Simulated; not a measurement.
# Cs2Pr2S4, a composed functional: a self-consistent calculation at fixed positions

Program: an electronic-structure code (development build), plane waves with its own PAW datasets. The cell is a known structure type with other elements put in, at an estimated volume. It was generated, and needn't be a real material.

## Input

Lengths are in Å, energies in eV and positions fractional. Keys for the starting density, mixing and convergence are left out.

```yaml
crystal:
  lattice:
    - [2.075675, 3.595172, 0.0]
    - [-2.075675, 3.595172, 0.0]
    - [0.0, 0.0, 16.497867]
  atoms:
    - { symbol: Cs, position: [0.3333, 0.3334, 0.25] }
    - { symbol: Cs, position: [0.6666, 0.6667, 0.75] }
    - { symbol: Pr, position: [0.0, 0.0, 0.0] }
    - { symbol: Pr, position: [0.0, 0.0, 0.5] }
    - { symbol: S, position: [0.3333, 0.3334, 0.59251] }
    - { symbol: S, position: [0.6666, 0.6667, 0.09251] }
    - { symbol: S, position: [0.3333, 0.3334, 0.90749] }
    - { symbol: S, position: [0.6667, 0.6667, 0.40749] }
kpoints:
  mp_grid: { grid: [5, 5, 2], shift: [0.0, 0.0, 0.0] }
magnetization:
  spin_polarized: false
scf:
  occupations: { method: fermi_dirac }
  lower_state_search: "off"
hamiltonian:
  pseudopotentials: { kind: paw }
  xc: { exchange: { rpw86: 0.2, rpbe: 0.8 }, correlation: pbesol }
basis:
  ecutwfc: 420
```

## Result

- Free energy: -28986.0823 eV per cell, -3623.2603 eV per atom (its zero depends on the PAW datasets)
- Energy extrapolated to zero smearing: -28985.5882 eV per cell
- Valence electrons: 68
- k-points at the start of the run: 26
- Spin: not polarised

Electrons near each atom are the smooth valence density's integral over a sphere (radii in Å: Cs 1.40, Pr 1.40, S 1.32). The spheres may overlap, only waves up to 11 Å⁻¹ are summed, and the values aren't ionic charges.

| Atom | Electrons |
|---|---|
| Cs 1 | 6.71 |
| Cs 2 | 6.71 |
| Pr 3 | 10.39 |
| Pr 4 | 10.39 |
| S 5 | 5.38 |
| S 6 | 5.38 |
| S 7 | 5.38 |
| S 8 | 5.38 |

Long-wave Fourier components of the smooth valence density, as its integral over the cell times exp(-iG·r), in electrons:

| h k l | d, Å | Re | Im |
|---|---|---|---|
| 0 0 2 | 8.249 | 16.4 | 0.00 |
| 0 0 4 | 4.125 | 14.3 | 0.00 |
| 0 1 0 | 3.595 | 2.69 | 0.00 |
| 1 0 0 | 3.595 | 2.69 | 0.00 |
| 1 1 0 | 3.595 | 2.69 | 0.00 |
| 0 1 1 | 3.513 | -0.33 | 0.00 |
| 0 1 -1 | 3.513 | 0.33 | 0.00 |
| 1 0 1 | 3.513 | -0.33 | 0.00 |
| 1 0 -1 | 3.513 | 0.33 | 0.00 |
| 1 1 1 | 3.513 | 0.34 | 0.00 |
| 1 1 -1 | 3.513 | -0.33 | 0.00 |
| 0 1 2 | 3.296 | 13.8 | 0.00 |
| 0 1 -2 | 3.296 | 13.8 | 0.00 |
| 1 0 2 | 3.296 | 13.8 | 0.00 |

This state isn't known to be the ground state.
